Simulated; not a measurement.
# La4In4Mg2, PBE: a self-consistent calculation at fixed positions

Program: an electronic-structure code (development build), plane waves with its own PAW datasets. The cell is a known structure type with other elements put in, at an estimated volume. It was generated, and needn't be a real material.

## Input

Lengths are in Å, energies in eV and positions fractional. Keys for the starting density, mixing and convergence are left out.

```yaml
crystal:
  lattice:
    - [8.166608, 0.0, 0.0]
    - [0.0, 8.166608, 0.0]
    - [0.0, 0.0, 4.468661]
  atoms:
    - { symbol: La, position: [0.17314, 0.67314, 0.5] }
    - { symbol: La, position: [0.32686, 0.17314, 0.5] }
    - { symbol: La, position: [0.82686, 0.32686, 0.5] }
    - { symbol: La, position: [0.67314, 0.82686, 0.5] }
    - { symbol: In, position: [0.37478, 0.87478, 0.0] }
    - { symbol: In, position: [0.12522, 0.37478, 0.0] }
    - { symbol: In, position: [0.62522, 0.12522, 0.0] }
    - { symbol: In, position: [0.87478, 0.62522, 0.0] }
    - { symbol: Mg, position: [0.0, 0.0, 0.0] }
    - { symbol: Mg, position: [0.5, 0.5, 0.0] }
kpoints:
  mp_grid: { grid: [3, 3, 4], shift: [0.5, 0.5, 0.5] }
magnetization:
  spin_polarized: false
scf:
  occupations: { method: fermi_dirac }
  lower_state_search: "off"
hamiltonian:
  pseudopotentials: { kind: paw }
  xc: pbe
basis:
  ecutwfc: 420
```

## Result

- Free energy: -51243.2979 eV per cell, -5124.3298 eV per atom (its zero depends on the PAW datasets)
- Energy extrapolated to zero smearing: -51243.1003 eV per cell
- Valence electrons: 116
- k-points at the start of the run: 6
- Spin: not polarised

Electrons near each atom are the smooth valence density's integral over a sphere (radii in Å: La 1.40, In 1.40, Mg 1.40). The spheres may overlap, only waves up to 11 Å⁻¹ are summed, and the values aren't ionic charges.

| Atom | Electrons |
|---|---|
| La 1 | 8.21 |
| La 2 | 8.21 |
| La 3 | 8.21 |
| La 4 | 8.21 |
| In 5 | 11.61 |
| In 6 | 11.61 |
| In 7 | 11.61 |
| In 8 | 11.61 |
| Mg 9 | 8.79 |
| Mg 10 | 8.79 |

Long-wave Fourier components of the smooth valence density, as the integral over the cell of the density times exp(-iG·r), in electrons:

| h k l | d, Å | Re | Im |
|---|---|---|---|
| 1 1 0 | 5.775 | -11.3 | 0.00 |
| 1 -1 0 | 5.775 | -11.3 | 0.00 |
| 0 0 1 | 4.469 | 29.7 | 0.00 |
| 0 2 0 | 4.083 | 2.11 | 0.00 |
| 2 0 0 | 4.083 | 2.11 | 0.00 |
| 1 2 0 | 3.652 | 9.74 | 0.00 |
| 1 -2 0 | 3.652 | -9.74 | 0.00 |
| 2 1 0 | 3.652 | -9.74 | 0.00 |
| 2 -1 0 | 3.652 | 9.74 | 0.00 |
| 1 1 1 | 3.534 | 2.44 | 0.00 |
| 1 1 -1 | 3.534 | 2.44 | 0.00 |
| 1 -1 1 | 3.534 | 2.44 | 0.00 |
| 1 -1 -1 | 3.534 | 2.44 | 0.00 |
| 0 2 1 | 3.014 | 23.0 | 0.00 |

This state isn't known to be the ground state.
